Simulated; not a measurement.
# LaNi9Ca2, LDA: a self-consistent calculation at fixed positions

Program: an electronic-structure code (development build), plane waves with its own PAW datasets. The cell is a known structure type with other elements put in, then strained and with its atoms displaced. It was generated, and needn't be a real material.

## Input

Lengths are in Å, energies in eV and positions fractional. Keys for the starting density, mixing and convergence are left out.

```yaml
crystal:
  lattice:
    - [5.045885, -0.04534, -0.036373]
    - [-2.562208, 4.506392, 0.047243]
    - [-0.03261, -2.934919, 8.22352]
  atoms:
    - { symbol: La, position: [0.963728, 0.981269, 0.992018] }
    - { symbol: Ni, position: [0.492108, 0.028767, 0.525582] }
    - { symbol: Ni, position: [0.666707, 0.299977, 0.99845] }
    - { symbol: Ni, position: [0.301676, 0.673826, 0.023915] }
    - { symbol: Ni, position: [0.578476, 0.621629, 0.244234] }
    - { symbol: Ni, position: [0.577418, 0.153862, 0.251762] }
    - { symbol: Ni, position: [0.096968, 0.686553, 0.271531] }
    - { symbol: Ni, position: [0.395516, 0.30043, 0.745169] }
    - { symbol: Ni, position: [0.89407, 0.326039, 0.729217] }
    - { symbol: Ni, position: [0.390661, 0.815999, 0.726908] }
    - { symbol: Ca, position: [0.128679, 0.264038, 0.456713] }
    - { symbol: Ca, position: [0.844406, 0.74704, 0.574084] }
kpoints:
  mp_grid: { grid: [4, 4, 3], shift: [0.5, 0.0, 0.0] }
magnetization:
  spin_polarized: false
scf:
  occupations: { method: fermi_dirac }
  lower_state_search: "off"
hamiltonian:
  pseudopotentials: { kind: paw }
  xc: lda
basis:
  ecutwfc: 420
```

## Result

- Free energy: -61582.4444 eV per cell, -5131.8704 eV per atom (its zero depends on the PAW datasets)
- Energy extrapolated to zero smearing: -61582.2175 eV per cell
- Valence electrons: 193
- k-points at the start of the run: 24
- Spin: not polarised

Electrons near each atom are the smooth valence density's integral over a sphere (radii in Å: La 1.40, Ni 1.38, Ca 1.40). The spheres may overlap, only waves up to 11 Å⁻¹ are summed, and the values aren't ionic charges.

| Atom | Electrons |
|---|---|
| La 1 | 8.25 |
| Ni 2 | 17.94 |
| Ni 3 | 17.62 |
| Ni 4 | 17.57 |
| Ni 5 | 17.59 |
| Ni 6 | 17.63 |
| Ni 7 | 17.64 |
| Ni 8 | 17.75 |
| Ni 9 | 17.80 |
| Ni 10 | 17.73 |
| Ca 11 | 8.72 |
| Ca 12 | 8.71 |

Long-wave Fourier components of the smooth valence density, as its integral over the cell times exp(-iG·r), in electrons:

| h k l | d, Å | Re | Im |
|---|---|---|---|
| 0 0 1 | 8.242 | 2.71 | 2.29 |
| 0 1 -1 | 4.401 | -43.6 | -4.93 |
| 1 -1 0 | 4.375 | -46.6 | -8.54 |
| 1 0 0 | 4.293 | -39.9 | -3.86 |
| 0 1 0 | 4.232 | -5.27 | -5.07 |
| 1 -1 1 | 4.146 | -13.9 | -0.33 |
| 1 0 -1 | 4.123 | -10.3 | 0.94 |
| 0 0 2 | 4.121 | -29.4 | -16.5 |
| 1 -1 -1 | 3.633 | 6.06 | 4.14 |
| 0 1 -2 | 3.607 | 11.8 | 0.07 |
| 1 0 1 | 3.555 | 7.49 | 3.85 |
| 0 1 1 | 3.343 | 3.43 | 7.29 |
| 1 0 -2 | 3.282 | 6.58 | -7.89 |
| 1 -1 2 | 3.269 | 4.60 | 12.1 |

This state isn't known to be the ground state.
